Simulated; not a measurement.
# WCu2S4, r2SCAN +U: a self-consistent calculation at fixed positions

Program: an electronic-structure code (development build), plane waves with its own PAW datasets. The cell is a slab in vacuum. It was generated, and needn't be a real material.

## Input

Lengths are in Å, energies in eV and positions fractional. Keys for the starting density, mixing and convergence are left out.

```yaml
crystal:
  lattice:
    - [5.418556, 0.0, 0.0]
    - [-0.001596, -5.419421, 0.0]
    - [0.0, 0.0, 20.92260166]
  atoms:
    - { symbol: W, position: [0.449588, 0.446007, 0.59269771] }
    - { symbol: Cu, position: [0.939959, 0.433153, 0.5905673] }
    - { symbol: Cu, position: [0.420996, 0.925592, 0.59374077] }
    - { symbol: S, position: [0.680197, 0.673135, 0.53444892] }
    - { symbol: S, position: [0.178802, 0.719165, 0.40625923] }
    - { symbol: S, position: [0.205543, 0.197026, 0.53156868] }
    - { symbol: S, position: [0.703993, 0.173543, 0.41001258] }
kpoints:
  mp_grid: { grid: [4, 4, 1], shift: [0.0, 0.0, 0.0] }
magnetization:
  spin_polarized: false
scf:
  occupations: { method: fermi_dirac, width: 0.1256 }
  lower_state_search: "off"
hamiltonian:
  pseudopotentials: { kind: paw }
  xc: r2scan
  hubbard:
    projectors: all-electron-ortho-atomic
    sites: [{ species: Cu, l: d, u: 3.83, j: 0.9 }]
efield:
  axis: 3
  dipole_correction: true
basis:
  ecutwfc: 500
```

## Result

- Free energy: -27272.3924 eV per cell, -3896.0561 eV per atom (its zero depends on the PAW datasets)
- Energy extrapolated to zero smearing: -27272.1317 eV per cell
- Valence electrons: 76
- k-points at the start of the run: 10
- Spin: not polarised

Electrons near each atom are the smooth valence density's integral over a sphere (radii in Å: W 1.40, Cu 1.40, S 1.32). The spheres may overlap, only waves up to 11 Å⁻¹ are summed, and the values aren't ionic charges.

| Atom | Electrons |
|---|---|
| W 1 | 12.54 |
| Cu 2 | 18.57 |
| Cu 3 | 18.53 |
| S 4 | 5.51 |
| S 5 | 4.70 |
| S 6 | 5.36 |
| S 7 | 4.70 |

Eigenvalues of the Hubbard occupation matrices (for one spin):

- Cu 2 3d: 0.95 0.97 0.99 0.99 0.99
- Cu 3 3d: 0.95 0.97 0.99 0.99 0.99

Long-wave Fourier components of the smooth valence density, as its integral over the cell times exp(-iG·r), in electrons:

| h k l | d, Å | Re | Im |
|---|---|---|---|
| 0 0 1 | 20.923 | -64.5 | 24.1 |
| 0 0 2 | 10.461 | 34.7 | -40.1 |
| 0 0 3 | 6.974 | 1.40 | 43.2 |
| 0 1 0 | 5.419 | -10.2 | -2.78 |
| 1 0 0 | 5.419 | -9.69 | -5.32 |
| 0 1 1 | 5.246 | 10.4 | -3.91 |
| 0 1 -1 | 5.246 | 6.92 | 8.89 |
| 1 0 1 | 5.245 | 11.0 | -1.72 |
| 1 0 -1 | 5.245 | 4.91 | 10.4 |
| 0 0 4 | 5.231 | -30.8 | -33.3 |
| 0 1 2 | 4.812 | -7.51 | 8.82 |
| 0 1 -2 | 4.812 | -1.85 | -12.2 |
| 1 0 2 | 4.811 | -8.41 | 7.75 |
| 1 0 -2 | 4.811 | 1.40 | -11.4 |

This state isn't known to be the ground state.
